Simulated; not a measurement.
# ZnPtC6N6, r2SCAN: a self-consistent calculation at fixed positions

Program: an electronic-structure code (development build), plane waves with its own PAW datasets. The cell is strained, with displaced atoms. It was generated, and needn't be a real material.

## Input

Lengths are in Å, energies in eV and positions fractional. Keys for the starting density, mixing and convergence are left out.

```yaml
crystal:
  lattice:
    - [0.00857224, 5.27069715, 5.26516874]
    - [5.28198195, -0.00411517, 5.27785616]
    - [5.28256504, 5.28396765, -0.00469826]
  atoms:
    - { symbol: Zn, position: [0.50656819, 0.49884378, 0.49631261] }
    - { symbol: Pt, position: [0.99576728, 0.00400126, 0.99806087] }
    - { symbol: C, position: [0.17872972, 0.19406189, 0.81067075] }
    - { symbol: C, position: [0.80446735, 0.81504966, 0.19688332] }
    - { symbol: C, position: [0.80494592, 0.2013468, 0.19382234] }
    - { symbol: C, position: [0.18175324, 0.80670921, 0.80896246] }
    - { symbol: C, position: [0.19312733, 0.80833883, 0.19247994] }
    - { symbol: C, position: [0.81145942, 0.1870407, 0.8062418] }
    - { symbol: "N", position: [0.30536611, 0.29453639, 0.69965124] }
    - { symbol: "N", position: [0.70524822, 0.70691835, 0.29578375] }
    - { symbol: "N", position: [0.69662142, 0.29575092, 0.29721995] }
    - { symbol: "N", position: [0.29848276, 0.70846963, 0.70148837] }
    - { symbol: "N", position: [0.30083925, 0.70463548, 0.29343095] }
    - { symbol: "N", position: [0.69348088, 0.29595902, 0.69816684] }
kpoints:
  mp_grid: { grid: [3, 3, 3], shift: [0.0, 0.0, 0.5] }
magnetization:
  spin_polarized: false
scf:
  occupations: { method: fermi_dirac }
  lower_state_search: "off"
hamiltonian:
  pseudopotentials: { kind: paw }
  xc: r2scan
basis:
  ecutwfc: 500
```

## Result

- Free energy: -19675.3777 eV per cell, -1405.3841 eV per atom (its zero depends on the PAW datasets)
- Energy extrapolated to zero smearing: -19675.3777 eV per cell
- Valence electrons: 84
- k-points at the start of the run: 14
- Spin: not polarised

Electrons near each atom are the smooth valence density's integral over a sphere (radii in Å: Zn 1.40, Pt 1.40, C 1.06, N 1.02). The spheres may overlap, only waves up to 11 Å⁻¹ are summed, and the values aren't ionic charges.

| Atom | Electrons |
|---|---|
| Zn 1 | 11.41 |
| Pt 2 | 17.76 |
| C 3 | 4.55 |
| C 4 | 4.95 |
| C 5 | 5.11 |
| C 6 | 4.93 |
| C 7 | 4.87 |
| C 8 | 4.55 |
| N 9 | 5.22 |
| N 10 | 5.50 |
| N 11 | 5.64 |
| N 12 | 5.51 |
| N 13 | 5.48 |
| N 14 | 5.25 |

Long-wave Fourier components of the smooth valence density, as its integral over the cell times exp(-iG·r), in electrons:

| h k l | d, Å | Re | Im |
|---|---|---|---|
| 0 0 1 | 6.101 | 3.92 | -0.27 |
| 0 1 0 | 6.100 | 4.59 | -0.49 |
| 1 1 1 | 6.093 | 3.97 | 0.25 |
| 1 0 0 | 6.080 | 3.77 | 1.04 |
| 1 0 1 | 5.279 | 44.0 | 0.52 |
| 0 1 1 | 5.278 | 43.5 | 0.44 |
| 1 1 0 | 5.274 | 43.9 | 0.11 |
| 0 1 -1 | 3.737 | 14.2 | -0.56 |
| 1 1 2 | 3.736 | 13.9 | -0.28 |
| 1 2 1 | 3.733 | 13.6 | 0.65 |
| 1 -1 0 | 3.729 | 14.2 | -0.06 |
| 1 0 -1 | 3.728 | 14.4 | -0.84 |
| 2 1 1 | 3.725 | 14.9 | 0.31 |
| 1 0 2 | 3.187 | 3.24 | 0.91 |

This state isn't known to be the ground state.
